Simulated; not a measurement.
# PbTiO3, LDA with spin-orbit coupling: a self-consistent calculation at fixed positions

Program: an electronic-structure code (development build), plane waves with its own PAW datasets. The cell matches entry 2107522 of the Crystallography Open Database, at 0.963 times its volume per atom.

## Input

Lengths are in Å, energies in eV and positions fractional. Keys for the starting density, mixing and convergence are left out.

```yaml
crystal:
  lattice:
    - [3.85537776, 0.0, 0.0]
    - [0.0, 3.85537776, 0.0]
    - [0.0, 0.0, 4.08881559]
  atoms:
    - { symbol: Pb, position: [0.0, 0.0, 0.0] }
    - { symbol: Ti, position: [0.5, 0.5, 0.5368], spin: 1, spin_axis: [0.0, 0.0, 1.0] }
    - { symbol: O, position: [0.5, 0.5, 0.11] }
    - { symbol: O, position: [0.5, 0.0, 0.609] }
    - { symbol: O, position: [0.0, 0.5, 0.609] }
kpoints:
  mp_grid: { grid: [5, 5, 5], shift: [0.5, 0.5, 0.5] }
magnetization:
  noncollinear: true
  spin_orbit: true
scf:
  occupations: { method: fermi_dirac, width: 0.0854 }
hamiltonian:
  pseudopotentials: { kind: paw_fr }
  xc: lda
basis:
  ecutwfc: 420
```

## Result

- Free energy: -15759.4328 eV per cell, -3151.8866 eV per atom (its zero depends on the PAW datasets)
- Energy extrapolated to zero smearing: -15759.4328 eV per cell
- Valence electrons: 44
- k-points at the start of the run: 20
- Spin: spinor wavefunctions, with every site's spin moment under 0.01 μB

Electrons near each atom are the smooth valence density's integral over a sphere (radii in Å: Pb 1.40, Ti 1.40, O 0.95). The spheres may overlap, only waves up to 11 Å⁻¹ are summed, and the values aren't ionic charges.

| Atom | Electrons |
|---|---|
| Pb 1 | 11.89 |
| Ti 2 | 12.32 |
| O 3 | 5.69 |
| O 4 | 5.70 |
| O 5 | 5.70 |

Long-wave Fourier components of the smooth valence density, as its integral over the cell times exp(-iG·r), in electrons:

| h k l | d, Å | Re | Im |
|---|---|---|---|
| 0 0 1 | 4.089 | -2.98 | 5.19 |
| 0 1 0 | 3.855 | -4.32 | 0.00 |
| 1 0 0 | 3.855 | -4.32 | 0.00 |
| 0 1 1 | 2.805 | 10.3 | 1.16 |
| 0 1 -1 | 2.805 | 10.3 | -1.16 |
| 1 0 1 | 2.805 | 10.3 | 1.16 |
| 1 0 -1 | 2.805 | 10.3 | -1.16 |
| 1 1 0 | 2.726 | 9.15 | 0.00 |
| 1 -1 0 | 2.726 | 9.15 | 0.00 |
| 1 1 1 | 2.268 | 8.03 | -5.50 |
| 1 1 -1 | 2.268 | 8.03 | 5.50 |
| 1 -1 1 | 2.268 | 8.03 | -5.50 |
| 1 -1 -1 | 2.268 | 8.03 | 5.50 |
| 0 0 2 | 2.044 | 10.6 | -11.4 |

This state isn't known to be the ground state.
